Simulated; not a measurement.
# Tm2F2Se2, PBEsol with spin-orbit coupling: a self-consistent calculation at fixed positions

Program: an electronic-structure code (development build), plane waves with its own PAW datasets. The cell is a known structure type with other elements put in, at an estimated volume. It was generated, and needn't be a real material.

## Input

Lengths are in Å, energies in eV and positions fractional. Keys for the starting density, mixing and convergence are left out.

```yaml
crystal:
  lattice:
    - [3.674326, 0.0, 0.0]
    - [0.0, 3.674326, 0.0]
    - [0.0, 0.0, 8.663673]
  atoms:
    - { symbol: Tm, position: [0.0, 0.5, 0.125], spin: 2, spin_axis: [-0.61012, -0.53292, -0.58631] }
    - { symbol: Tm, position: [0.5, 0.0, 0.875], spin: 2, spin_axis: [-0.61012, -0.53292, -0.58631] }
    - { symbol: F, position: [0.0, 0.0, 0.0] }
    - { symbol: F, position: [0.5, 0.5, 0.0] }
    - { symbol: Se, position: [0.0, 0.5, 0.68] }
    - { symbol: Se, position: [0.5, 0.0, 0.32] }
kpoints:
  mp_grid: { grid: [5, 5, 2], shift: [0.0, 0.0, 0.0] }
magnetization:
  noncollinear: true
  spin_orbit: true
scf:
  occupations: { method: fermi_dirac, width: 0.0287 }
hamiltonian:
  pseudopotentials: { kind: paw_fr }
  xc: pbesol
basis:
  ecutwfc: 420
```

## Result

- Free energy: -38077.8976 eV per cell, -6346.3163 eV per atom (its zero depends on the PAW datasets)
- Energy extrapolated to zero smearing: -38077.8794 eV per cell
- Valence electrons: 92
- k-points at the start of the run: 26
- Spin: spinor wavefunctions
- Total spin moment of the cell: about (-1.0, -1.0, -1.8) μB

Electrons near each atom are the smooth valence density's integral over a sphere (radii in Å: Tm 1.40, F 0.96, Se 1.40). The spheres may overlap, only waves up to 11 Å⁻¹ are summed, and the values aren't ionic charges. The spin moments are the program's own, under a smooth weight round each atom that overlaps its neighbours', so an atom can show some of a neighbour's spin and they needn't add up to the total.

| Atom | Electrons | Spin moment (x, y, z), μB |
|---|---|---|
| Tm 1 | 21.15 | -0.47, -0.47, -0.86 |
| Tm 2 | 21.15 | -0.47, -0.47, -0.86 |
| F 3 | 6.89 | -0.03, -0.03, -0.05 |
| F 4 | 6.89 | -0.03, -0.03, -0.05 |
| Se 5 | 14.87 | -0.02, -0.02, -0.01 |
| Se 6 | 14.87 | -0.02, -0.02, -0.01 |

Long-wave Fourier components of the smooth valence density, as the integral over the cell of the density times exp(-iG·r), in electrons:

| h k l | d, Å | Re | Im |
|---|---|---|---|
| 0 0 1 | 8.664 | 31.1 | 0.00 |
| 0 0 2 | 4.332 | -4.48 | 0.00 |
| 0 1 1 | 3.383 | 0.00 | 2.44 |
| 0 1 -1 | 3.383 | 0.00 | -2.44 |
| 1 0 1 | 3.383 | 0.00 | -2.44 |
| 1 0 -1 | 3.383 | 0.00 | 2.44 |
| 0 0 3 | 2.888 | 9.06 | 0.00 |
| 0 1 2 | 2.802 | 0.00 | 46.2 |
| 0 1 -2 | 2.802 | 0.00 | -46.2 |
| 1 0 2 | 2.802 | 0.00 | -46.2 |
| 1 0 -2 | 2.802 | 0.00 | 46.2 |
| 1 1 0 | 2.598 | -38.4 | 0.00 |
| 1 -1 0 | 2.598 | -38.4 | 0.00 |
| 1 1 1 | 2.489 | -2.10 | 0.00 |

This state isn't known to be the ground state. An open f shell has many self-consistent states, and a run often ends in a higher one.
